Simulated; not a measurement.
# CsF6Bi, PBE: a self-consistent calculation at fixed positions

Program: an electronic-structure code (development build), plane waves with its own PAW datasets. The cell matches entry 1527499 of the Crystallography Open Database, at 1.035 times its volume per atom.

## Input

Lengths are in Å, energies in eV and positions fractional. Keys for the starting density, mixing and convergence are left out.

```yaml
crystal:
  lattice:
    - [4.010996, 2.315746, 2.789994]
    - [-4.010996, 2.315746, 2.789994]
    - [0.0, -4.631502, 2.789994]
  atoms:
    - { symbol: Cs, position: [0.5, 0.5, 0.5] }
    - { symbol: F, position: [0.716, 0.789, 0.103] }
    - { symbol: F, position: [0.103, 0.716, 0.789] }
    - { symbol: F, position: [0.789, 0.103, 0.716] }
    - { symbol: F, position: [0.284, 0.211, 0.897] }
    - { symbol: F, position: [0.897, 0.284, 0.211] }
    - { symbol: F, position: [0.211, 0.897, 0.284] }
    - { symbol: Bi, position: [0.0, 0.0, 0.0] }
kpoints:
  mp_grid: { grid: [4, 4, 4], shift: [0.5, 0.5, 0.5] }
magnetization:
  spin_polarized: false
scf:
  occupations: { method: fermi_dirac }
  lower_state_search: "off"
hamiltonian:
  pseudopotentials: { kind: paw }
  xc: pbe
basis:
  ecutwfc: 420
```

## Result

- Free energy: -22918.4227 eV per cell, -2864.8028 eV per atom (its zero depends on the PAW datasets)
- Energy extrapolated to zero smearing: -22918.4227 eV per cell
- Valence electrons: 66
- k-points at the start of the run: 12
- Spin: not polarised

Electrons near each atom are the smooth valence density's integral over a sphere (radii in Å: Cs 1.40, F 0.96, Bi 1.40). The spheres may overlap, only waves up to 11 Å⁻¹ are summed, and the values aren't ionic charges.

| Atom | Electrons |
|---|---|
| Cs 1 | 6.69 |
| F 2 | 6.70 |
| F 3 | 6.70 |
| F 4 | 6.70 |
| F 5 | 6.70 |
| F 6 | 6.70 |
| F 7 | 6.70 |
| Bi 8 | 13.48 |

Long-wave Fourier components of the smooth valence density, as its integral over the cell times exp(-iG·r), in electrons:

| h k l | d, Å | Re | Im |
|---|---|---|---|
| 0 0 1 | 5.346 | 16.2 | 0.00 |
| 0 1 0 | 5.346 | 16.2 | 0.00 |
| 1 0 0 | 5.346 | 16.2 | 0.00 |
| 0 1 -1 | 4.011 | 11.3 | 0.00 |
| 1 0 -1 | 4.011 | 11.3 | 0.00 |
| 1 -1 0 | 4.011 | 11.3 | 0.00 |
| 0 1 1 | 3.585 | 15.4 | 0.00 |
| 1 0 1 | 3.585 | 15.4 | 0.00 |
| 1 1 0 | 3.585 | 15.4 | 0.00 |
| 1 -1 1 | 3.208 | 11.7 | 0.00 |
| 1 1 -1 | 3.208 | 11.7 | 0.00 |
| 1 -1 -1 | 3.208 | 11.7 | 0.00 |
| 1 1 1 | 2.790 | -19.8 | 0.00 |
| 0 0 2 | 2.673 | -6.37 | 0.00 |

This state isn't known to be the ground state.
